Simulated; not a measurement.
# Ce2H2Ge2Co2, r2SCAN: a self-consistent calculation at fixed positions

Program: an electronic-structure code (development build), plane waves with its own PAW datasets. The cell is a slab in vacuum. It was generated, and needn't be a real material.

## Input

Lengths are in Å, energies in eV and positions fractional. Keys for the starting density, mixing and convergence are left out.

```yaml
crystal:
  lattice:
    - [4.16525, 0.0, 0.0]
    - [0.181738, 8.003078, 0.0]
    - [0.0, 0.0, 19.43389217]
  atoms:
    - { symbol: Ce, position: [0.286112, 0.719489, 0.44483816] }
    - { symbol: Ce, position: [0.7563, 0.360963, 0.54840134] }
    - { symbol: H, position: [0.721143, 0.497719, 0.46341474] }
    - { symbol: H, position: [0.288191, 0.523802, 0.55947311] }
    - { symbol: Ge, position: [0.248529, 0.169962, 0.44908033] }
    - { symbol: Ge, position: [0.71043, 0.844198, 0.56261978] }
    - { symbol: Co, position: [0.274543, 0.999609, 0.55336891] }
    - { symbol: Co, position: [0.752554, 0.003465, 0.43738022] }
kpoints:
  mp_grid: { grid: [4, 3, 1], shift: [0.0, 0.0, 0.0] }
magnetization:
  spin_polarized: false
scf:
  occupations: { method: cold, width: 0.1221 }
  lower_state_search: standard
hamiltonian:
  pseudopotentials: { kind: paw }
  xc: r2scan
efield:
  axis: 3
  dipole_correction: true
basis:
  ecutwfc: 500
```

## Result

- Free energy: -32075.7367 eV per cell, -4009.4671 eV per atom (its zero depends on the PAW datasets)
- Energy extrapolated to zero smearing: -32075.7326 eV per cell
- Valence electrons: 88
- k-points at the start of the run: 7
- Spin: not polarised

Electrons near each atom are the smooth valence density's integral over a sphere (radii in Å: Ce 1.40, H 0.66, Ge 1.40, Co 1.39). The spheres may overlap, only waves up to 11 Å⁻¹ are summed, and the values aren't ionic charges.

| Atom | Electrons |
|---|---|
| Ce 1 | 9.20 |
| Ce 2 | 9.23 |
| H 3 | 0.69 |
| H 4 | 0.63 |
| Ge 5 | 12.90 |
| Ge 6 | 12.91 |
| Co 7 | 16.56 |
| Co 8 | 16.36 |

Long-wave Fourier components of the smooth valence density, as its integral over the cell times exp(-iG·r), in electrons:

| h k l | d, Å | Re | Im |
|---|---|---|---|
| 0 0 1 | 19.434 | -81.5 | -0.30 |
| 0 0 2 | 9.717 | 63.6 | 0.44 |
| 0 1 0 | 8.003 | 36.0 | 1.39 |
| 0 1 1 | 7.400 | -35.8 | -2.35 |
| 0 1 -1 | 7.400 | -30.6 | 0.56 |
| 0 0 3 | 6.478 | -38.7 | -0.35 |
| 0 1 2 | 6.178 | 30.4 | 2.07 |
| 0 1 -2 | 6.178 | 20.5 | -2.88 |
| 0 1 3 | 5.035 | -21.1 | -0.76 |
| 0 1 -3 | 5.035 | -7.76 | 4.83 |
| 0 0 4 | 4.859 | 12.0 | 0.08 |
| 1 0 0 | 4.164 | -6.40 | 0.00 |
| 0 1 4 | 4.153 | 9.81 | -1.07 |
| 0 1 -4 | 4.153 | -5.31 | -5.79 |

This state isn't known to be the ground state.
